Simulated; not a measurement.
# VP, a composed functional: a self-consistent calculation at fixed positions

Program: an electronic-structure code (development build), plane waves with its own PAW datasets. The cell is a known structure type with other elements put in, at an estimated volume. It was generated, and needn't be a real material.

## Input

Lengths are in Å, energies in eV and positions fractional. Keys for the starting density, mixing and convergence are left out.

```yaml
crystal:
  lattice:
    - [0.0, 2.481592, 2.481592]
    - [2.481592, 0.0, 2.481592]
    - [2.481592, 2.481592, 0.0]
  atoms:
    - { symbol: V, position: [0.0, 0.0, 0.0] }
    - { symbol: P, position: [0.5, 0.5, 0.5] }
kpoints:
  mp_grid: { grid: [6, 6, 6], shift: [0.0, 0.0, 0.0] }
magnetization:
  spin_polarized: false
scf:
  occupations: { method: fermi_dirac }
  lower_state_search: "off"
hamiltonian:
  pseudopotentials: { kind: paw }
  xc: { exchange: r2scan, correlation: pbesol }
basis:
  ecutwfc: 500
```

## Result

- Free energy: -3683.3087 eV per cell, -1841.6543 eV per atom (its zero depends on the PAW datasets)
- Energy extrapolated to zero smearing: -3683.2613 eV per cell
- Valence electrons: 18
- k-points at the start of the run: 16
- Spin: not polarised

Electrons near each atom are the smooth valence density's integral over a sphere (radii in Å: V 1.40, P 1.39). The spheres may overlap, only waves up to 11 Å⁻¹ are summed, and the values aren't ionic charges.

| Atom | Electrons |
|---|---|
| V 1 | 12.19 |
| P 2 | 4.89 |

Long-wave Fourier components of the smooth valence density, as the integral over the cell of the density times exp(-iG·r), in electrons:

| h k l | d, Å | Re | Im |
|---|---|---|---|
| 0 0 1 | 2.865 | 6.38 | 0.00 |
| 0 1 0 | 2.865 | 6.38 | 0.00 |
| 1 0 0 | 2.865 | 6.38 | 0.00 |
| 1 1 1 | 2.865 | 6.38 | 0.00 |
| 0 1 1 | 2.482 | 8.14 | 0.00 |
| 1 0 1 | 2.482 | 8.14 | 0.00 |
| 1 1 0 | 2.482 | 8.14 | 0.00 |
| 0 1 -1 | 1.755 | 4.80 | 0.00 |
| 1 0 -1 | 1.755 | 4.80 | 0.00 |
| 1 1 2 | 1.755 | 4.80 | 0.00 |
| 1 2 1 | 1.755 | 4.80 | 0.00 |
| 1 -1 0 | 1.755 | 4.80 | 0.00 |
| 2 1 1 | 1.755 | 4.80 | 0.00 |
| 0 1 2 | 1.496 | 3.99 | 0.00 |

This state isn't known to be the ground state.
